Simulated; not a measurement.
# Si4Mg2Tb4, PBEsol: a self-consistent calculation at fixed positions

Program: an electronic-structure code (development build), plane waves with its own PAW datasets. The cell is a known structure type with other elements put in, at an estimated volume. It was generated, and needn't be a real material.

## Input

Lengths are in Å, energies in eV and positions fractional. Keys for the starting density, mixing and convergence are left out.

```yaml
crystal:
  lattice:
    - [0.0, 4.175991, 0.0]
    - [5.313782, -2.087996, 0.0]
    - [-0.454744, 2.087996, -8.823956]
  atoms:
    - { symbol: Si, position: [0.3509, 0.265, 0.5632] }
    - { symbol: Si, position: [0.6491, 0.735, 0.4368] }
    - { symbol: Mg, position: [0.2727, 0.9178, 0.3724] }
    - { symbol: Mg, position: [0.7273, 0.0822, 0.6276] }
    - { symbol: Tb, position: [0.99825, 0.67044, 0.67394] }
    - { symbol: Tb, position: [0.00175, 0.32956, 0.32606] }
    - { symbol: Tb, position: [0.18904, 0.26976, 0.89168] }
    - { symbol: Tb, position: [0.81096, 0.73024, 0.10832] }
    - { symbol: Si, position: [0.497, 0.8706, 0.8766] }
    - { symbol: Si, position: [0.503, 0.1294, 0.1234] }
kpoints:
  mp_grid: { grid: [5, 4, 2], shift: [0.0, 0.5, 0.0] }
magnetization:
  spin_polarized: false
scf:
  occupations: { method: fermi_dirac }
  lower_state_search: "off"
hamiltonian:
  pseudopotentials: { kind: paw }
  xc: pbesol
basis:
  ecutwfc: 420
```

## Result

- Free energy: -45643.3561 eV per cell, -4564.3356 eV per atom (its zero depends on the PAW datasets)
- Energy extrapolated to zero smearing: -45641.7679 eV per cell
- Valence electrons: 112
- k-points at the start of the run: 20
- Spin: not polarised

Electrons near each atom are the smooth valence density's integral over a sphere (radii in Å: Si 1.40, Mg 1.40, Tb 1.40). The spheres may overlap, only waves up to 11 Å⁻¹ are summed, and the values aren't ionic charges.

| Atom | Electrons |
|---|---|
| Si 1 | 3.55 |
| Si 2 | 3.55 |
| Mg 3 | 9.62 |
| Mg 4 | 9.62 |
| Tb 5 | 16.99 |
| Tb 6 | 16.99 |
| Tb 7 | 16.93 |
| Tb 8 | 16.93 |
| Si 9 | 3.43 |
| Si 10 | 3.43 |

Long-wave Fourier components of the smooth valence density, as its integral over the cell times exp(-iG·r), in electrons:

| h k l | d, Å | Re | Im |
|---|---|---|---|
| 0 0 1 | 8.824 | -3.44 | 0.00 |
| 0 1 0 | 5.307 | -0.52 | 0.00 |
| 0 1 -1 | 4.655 | -4.23 | 0.00 |
| 0 1 1 | 4.448 | -2.94 | 0.00 |
| 0 0 2 | 4.412 | -8.10 | 0.00 |
| 1 0 0 | 3.810 | 29.3 | 0.00 |
| 1 -1 1 | 3.810 | 29.3 | 0.00 |
| 1 0 1 | 3.780 | 2.08 | 0.00 |
| 1 -1 0 | 3.780 | 2.07 | 0.00 |
| 0 1 -2 | 3.482 | -25.5 | 0.00 |
| 0 1 2 | 3.310 | 36.3 | 0.00 |
| 1 -1 2 | 3.271 | -7.87 | 0.00 |
| 1 0 -1 | 3.271 | -7.87 | 0.00 |
| 1 0 2 | 3.215 | 22.3 | 0.00 |

This state isn't known to be the ground state.
